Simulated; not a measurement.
# Cl6PdCd, r2SCAN with spin-orbit coupling: a self-consistent calculation at fixed positions

Program: an electronic-structure code (development build), plane waves with its own PAW datasets. The cell is a known structure type with other elements put in, at an estimated volume. It was generated, and needn't be a real material.

## Input

Lengths are in Å, energies in eV and positions fractional. Keys for the starting density, mixing and convergence are left out.

```yaml
crystal:
  lattice:
    - [3.196566, 5.536607, 0.0]
    - [-3.196566, 5.536607, 0.0]
    - [0.0, -3.691071, 5.893731]
  atoms:
    - { symbol: Cl, position: [0.244, 0.624, 0.775] }
    - { symbol: Cl, position: [0.907, 0.244, 0.775] }
    - { symbol: Cl, position: [0.624, 0.907, 0.775] }
    - { symbol: Cl, position: [0.756, 0.376, 0.225] }
    - { symbol: Cl, position: [0.093, 0.756, 0.225] }
    - { symbol: Cl, position: [0.376, 0.093, 0.225] }
    - { symbol: Pd, position: [0.0, 0.0, 0.0] }
    - { symbol: Cd, position: [0.5, 0.5, 0.5] }
kpoints:
  mp_grid: { grid: [4, 4, 3], shift: [0.5, 0.5, 0.5] }
magnetization:
  noncollinear: true
  spin_orbit: true
scf:
  occupations: { method: fermi_dirac }
hamiltonian:
  pseudopotentials: { kind: paw_fr }
  xc: r2scan
basis:
  ecutwfc: 500
```

## Result

- Free energy: -21743.5136 eV per cell, -2717.9392 eV per atom (its zero depends on the PAW datasets)
- Energy extrapolated to zero smearing: -21743.5097 eV per cell
- Valence electrons: 80
- k-points at the start of the run: 24
- Spin: spinor wavefunctions, with every site's spin moment under 0.01 μB

Electrons near each atom are the smooth valence density's integral over a sphere (radii in Å: Cl 1.28, Pd 1.40, Cd 1.40). The spheres may overlap, only waves up to 11 Å⁻¹ are summed, and the values aren't ionic charges.

| Atom | Electrons |
|---|---|
| Cl 1 | 6.16 |
| Cl 2 | 6.16 |
| Cl 3 | 6.16 |
| Cl 4 | 6.16 |
| Cl 5 | 6.16 |
| Cl 6 | 6.16 |
| Pd 7 | 17.21 |
| Cd 8 | 18.47 |

Long-wave Fourier components of the smooth valence density, as its integral over the cell times exp(-iG·r), in electrons:

| h k l | d, Å | Re | Im |
|---|---|---|---|
| 0 0 1 | 5.894 | 3.63 | 0.00 |
| 1 1 -1 | 5.284 | -0.10 | 0.00 |
| 0 1 0 | 5.284 | -0.10 | 0.00 |
| 1 0 0 | 5.284 | -0.10 | 0.00 |
| 0 1 -1 | 4.692 | 33.8 | 0.00 |
| 1 1 0 | 4.692 | 33.8 | 0.00 |
| 1 0 -1 | 4.692 | 33.8 | 0.00 |
| 0 1 1 | 3.454 | 25.0 | 0.00 |
| 1 0 1 | 3.454 | 25.0 | 0.00 |
| 1 1 -2 | 3.454 | 25.0 | 0.00 |
| 1 2 -1 | 3.197 | 15.0 | 0.00 |
| 2 1 -1 | 3.197 | 15.0 | 0.00 |
| 1 -1 0 | 3.197 | 15.0 | 0.00 |
| 0 1 -2 | 2.980 | -2.55 | 0.00 |

This state isn't known to be the ground state.
